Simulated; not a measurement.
# Ni2Si6Y2, a composed functional: a self-consistent calculation at fixed positions

Program: an electronic-structure code (development build), plane waves with its own PAW datasets. The cell is strained, with displaced atoms. It was generated, and needn't be a real material.

## Input

Lengths are in Å, energies in eV and positions fractional. Keys for the starting density, mixing and convergence are left out.

```yaml
crystal:
  lattice:
    - [-4.025864, 0.077683, 0.026923]
    - [0.076463, -3.988114, -0.113185]
    - [-0.108588, 2.294555, 10.500792]
  atoms:
    - { symbol: Ni, position: [0.558538, 0.613324, 0.236289] }
    - { symbol: Si, position: [0.979837, 0.575143, 0.139829] }
    - { symbol: "Y", position: [0.957913, 0.158117, 0.339279] }
    - { symbol: Si, position: [0.501754, 0.045158, 0.106673] }
    - { symbol: Si, position: [0.547056, 0.23413, 0.555571] }
    - { symbol: Ni, position: [0.472033, 0.373282, 0.795102] }
    - { symbol: Si, position: [0.461656, 0.717575, 0.456708] }
    - { symbol: "Y", position: [0.006455, 0.815779, 0.664377] }
    - { symbol: Si, position: [0.987747, 0.45561, 0.900509] }
    - { symbol: Si, position: [0.461804, 0.918427, 0.878052] }
kpoints:
  mp_grid: { grid: [3, 3, 1], shift: [0, 0, 0] }
magnetization:
  spin_polarized: false
scf:
  occupations: { method: fermi_dirac }
hamiltonian:
  pseudopotentials: { kind: paw }
  xc: { preset: r2scan0, exx: 0.294 }
basis:
  ecutwfc: 500
```

## Result

The hybrid ran on the mesh above. Its free energy and density were then corrected to a 5×5×2 mesh, by adding the change that an r2SCAN run showed between the two meshes.

- Free energy: -23240.0803 eV per cell, -2324.0080 eV per atom (its zero depends on the PAW datasets)
- Valence electrons: 82
- k-points at the start of the run: 5
- Spin: not polarised

Electrons near each atom are the smooth valence density's integral over a sphere (radii in Å: Ni 1.38, Si 1.40, Y 1.40). The spheres may overlap, only waves up to 11 Å⁻¹ are summed, and the values aren't ionic charges.

| Atom | Electrons |
|---|---|
| Ni 1 | 18.43 |
| Si 2 | 3.84 |
| Y 3 | 8.95 |
| Si 4 | 3.30 |
| Si 5 | 3.73 |
| Ni 6 | 18.39 |
| Si 7 | 3.78 |
| Y 8 | 8.90 |
| Si 9 | 3.38 |
| Si 10 | 3.70 |

Long-wave Fourier components of the smooth valence density, as its integral over the cell times exp(-iG·r), in electrons:

| h k l | d, Å | Re | Im |
|---|---|---|---|
| 0 0 1 | 10.431 | -0.46 | -0.66 |
| 0 0 2 | 5.215 | -32.0 | 5.81 |
| 1 0 0 | 4.023 | -19.7 | 4.49 |
| 0 1 -1 | 3.952 | -18.6 | -2.91 |
| 0 1 0 | 3.870 | -16.0 | 0.29 |
| 1 0 1 | 3.769 | 0.91 | -1.76 |
| 1 0 -1 | 3.739 | -18.7 | -0.66 |
| 0 1 -2 | 3.543 | 2.02 | 1.92 |
| 0 0 3 | 3.477 | -7.86 | 4.80 |
| 0 1 1 | 3.373 | 4.83 | -1.11 |
| 1 0 2 | 3.204 | 19.0 | -8.74 |
| 1 0 -2 | 3.168 | 16.1 | 1.72 |
| 0 1 -3 | 2.966 | 29.0 | 9.09 |
| 1 -1 1 | 2.877 | 20.0 | -4.30 |

This state isn't known to be the ground state.
